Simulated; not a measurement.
# Gd4In2Ge4, PBE: a self-consistent calculation at fixed positions

Program: an electronic-structure code (development build), plane waves with its own PAW datasets. The cell is strained, with displaced atoms. It was generated, and needn't be a real material.

## Input

Lengths are in Å, energies in eV and positions fractional. Keys for the starting density, mixing and convergence are left out.

```yaml
crystal:
  lattice:
    - [7.403522, -0.022459, -0.056263]
    - [-0.022459, 7.424355, -0.064501]
    - [-0.032424, -0.037171, 4.3638]
  atoms:
    - { symbol: Gd, position: [0.158002, 0.67035, 0.504455] }
    - { symbol: Gd, position: [0.355952, 0.193681, 0.529658] }
    - { symbol: Gd, position: [0.841955, 0.275572, 0.508423] }
    - { symbol: Gd, position: [0.683627, 0.809438, 0.479892] }
    - { symbol: In, position: [0.987255, 0.080192, 0.076722] }
    - { symbol: In, position: [0.504601, 0.526716, 0.008862] }
    - { symbol: Ge, position: [0.387366, 0.867798, 0.009054] }
    - { symbol: Ge, position: [0.112234, 0.354554, 0.015557] }
    - { symbol: Ge, position: [0.67907, 0.133628, 0.949499] }
    - { symbol: Ge, position: [0.861241, 0.601627, 0.994055] }
kpoints:
  mp_grid: { grid: [3, 3, 4], shift: [0.5, 0.5, 0.0] }
magnetization:
  spin_polarized: false
scf:
  occupations: { method: fermi_dirac }
  lower_state_search: "off"
hamiltonian:
  pseudopotentials: { kind: paw }
  xc: pbe
basis:
  ecutwfc: 420
```

## Result

- Free energy: -65679.6476 eV per cell, -6567.9648 eV per atom (its zero depends on the PAW datasets)
- Energy extrapolated to zero smearing: -65677.9839 eV per cell
- Valence electrons: 154
- k-points at the start of the run: 19
- Spin: not polarised

Electrons near each atom are the smooth valence density's integral over a sphere (radii in Å: Gd 1.40, In 1.40, Ge 1.40). The spheres may overlap, only waves up to 11 Å⁻¹ are summed, and the values aren't ionic charges.

| Atom | Electrons |
|---|---|
| Gd 1 | 15.82 |
| Gd 2 | 15.82 |
| Gd 3 | 16.14 |
| Gd 4 | 15.86 |
| In 5 | 11.91 |
| In 6 | 11.52 |
| Ge 7 | 12.89 |
| Ge 8 | 13.26 |
| Ge 9 | 13.22 |
| Ge 10 | 12.98 |

Long-wave Fourier components of the smooth valence density, as its integral over the cell times exp(-iG·r), in electrons:

| h k l | d, Å | Re | Im |
|---|---|---|---|
| 0 1 0 | 7.423 | -1.06 | -8.24 |
| 1 0 0 | 7.403 | 3.90 | 8.23 |
| 1 -1 0 | 5.258 | -14.7 | 15.1 |
| 1 1 0 | 5.226 | -10.2 | -5.88 |
| 0 0 1 | 4.363 | 10.1 | -0.94 |
| 0 1 -1 | 3.790 | -7.81 | -1.68 |
| 1 0 -1 | 3.784 | 1.58 | 8.24 |
| 1 0 1 | 3.734 | -0.68 | -2.70 |
| 0 1 1 | 3.733 | 0.20 | -3.73 |
| 0 2 0 | 3.712 | -25.4 | -16.5 |
| 2 0 0 | 3.701 | -8.68 | 6.03 |
| 1 1 -1 | 3.387 | 12.5 | -13.7 |
| 1 -1 1 | 3.360 | 8.02 | -0.22 |
| 1 -1 -1 | 3.355 | -2.77 | 13.9 |

This state isn't known to be the ground state.
